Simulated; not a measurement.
# CsGa3O10Ca2, r2SCAN: a self-consistent calculation at fixed positions

Program: an electronic-structure code (development build), plane waves with its own PAW datasets. The cell is a known structure type with other elements put in, at an estimated volume. It was generated, and needn't be a real material.

## Input

Lengths are in Å, energies in eV and positions fractional. Keys for the starting density, mixing and convergence are left out.

```yaml
crystal:
  lattice:
    - [3.93985, 0.0, 0.0]
    - [0.0, 3.93985, 0.0]
    - [0.0, 0.0, 15.545588]
  atoms:
    - { symbol: Cs, position: [0.5, 0.5, 0.5] }
    - { symbol: Ga, position: [0.0, 0.0, 0.0] }
    - { symbol: Ga, position: [0.0, 0.0, 0.2788] }
    - { symbol: Ga, position: [0.0, 0.0, 0.7212] }
    - { symbol: O, position: [0.0, 0.5, 0.255] }
    - { symbol: O, position: [0.5, 0.0, 0.255] }
    - { symbol: O, position: [0.0, 0.5, 0.745] }
    - { symbol: O, position: [0.5, 0.0, 0.745] }
    - { symbol: O, position: [0.0, 0.0, 0.125] }
    - { symbol: O, position: [0.0, 0.0, 0.875] }
    - { symbol: O, position: [0.0, 0.0, 0.391] }
    - { symbol: O, position: [0.0, 0.0, 0.609] }
    - { symbol: Ca, position: [0.5, 0.5, 0.146] }
    - { symbol: Ca, position: [0.5, 0.5, 0.854] }
    - { symbol: O, position: [0.0, 0.5, 0.0] }
    - { symbol: O, position: [0.5, 0.0, 0.0] }
kpoints:
  mp_grid: { grid: [5, 5, 2], shift: [0.5, 0.5, 0.5] }
magnetization:
  spin_polarized: false
scf:
  occupations: { method: fermi_dirac }
  lower_state_search: "off"
hamiltonian:
  pseudopotentials: { kind: paw }
  xc: r2scan
basis:
  ecutwfc: 500
```

## Result

- Free energy: -26381.9556 eV per cell, -1648.8722 eV per atom (its zero depends on the PAW datasets)
- Energy extrapolated to zero smearing: -26381.5854 eV per cell
- Valence electrons: 128
- k-points at the start of the run: 6
- Spin: not polarised

Electrons near each atom are the smooth valence density's integral over a sphere (radii in Å: Cs 1.40, Ga 1.40, O 0.95, Ca 1.40). The spheres may overlap, only waves up to 11 Å⁻¹ are summed, and the values aren't ionic charges.

| Atom | Electrons |
|---|---|
| Cs 1 | 6.70 |
| Ga 2 | 13.01 |
| Ga 3 | 12.97 |
| Ga 4 | 12.97 |
| O 5 | 5.57 |
| O 6 | 5.57 |
| O 7 | 5.57 |
| O 8 | 5.57 |
| O 9 | 5.53 |
| O 10 | 5.53 |
| O 11 | 5.53 |
| O 12 | 5.53 |
| Ca 13 | 8.27 |
| Ca 14 | 8.27 |
| O 15 | 5.58 |
| O 16 | 5.58 |

Long-wave Fourier components of the smooth valence density, as its integral over the cell times exp(-iG·r), in electrons:

| h k l | d, Å | Re | Im |
|---|---|---|---|
| 0 0 1 | 15.546 | 21.7 | 0.00 |
| 0 0 2 | 7.773 | -16.9 | 0.00 |
| 0 0 3 | 5.182 | 12.7 | 0.00 |
| 0 1 0 | 3.940 | 32.8 | 0.00 |
| 1 0 0 | 3.940 | 32.8 | 0.00 |
| 0 0 4 | 3.886 | 28.9 | 0.00 |
| 0 1 1 | 3.819 | 2.07 | 0.00 |
| 0 1 -1 | 3.819 | 2.07 | 0.00 |
| 1 0 1 | 3.819 | 2.07 | 0.00 |
| 1 0 -1 | 3.819 | 2.07 | 0.00 |
| 0 1 2 | 3.514 | -6.99 | 0.00 |
| 0 1 -2 | 3.514 | -6.99 | 0.00 |
| 1 0 2 | 3.514 | -6.99 | 0.00 |
| 1 0 -2 | 3.514 | -6.99 | 0.00 |

This state isn't known to be the ground state.
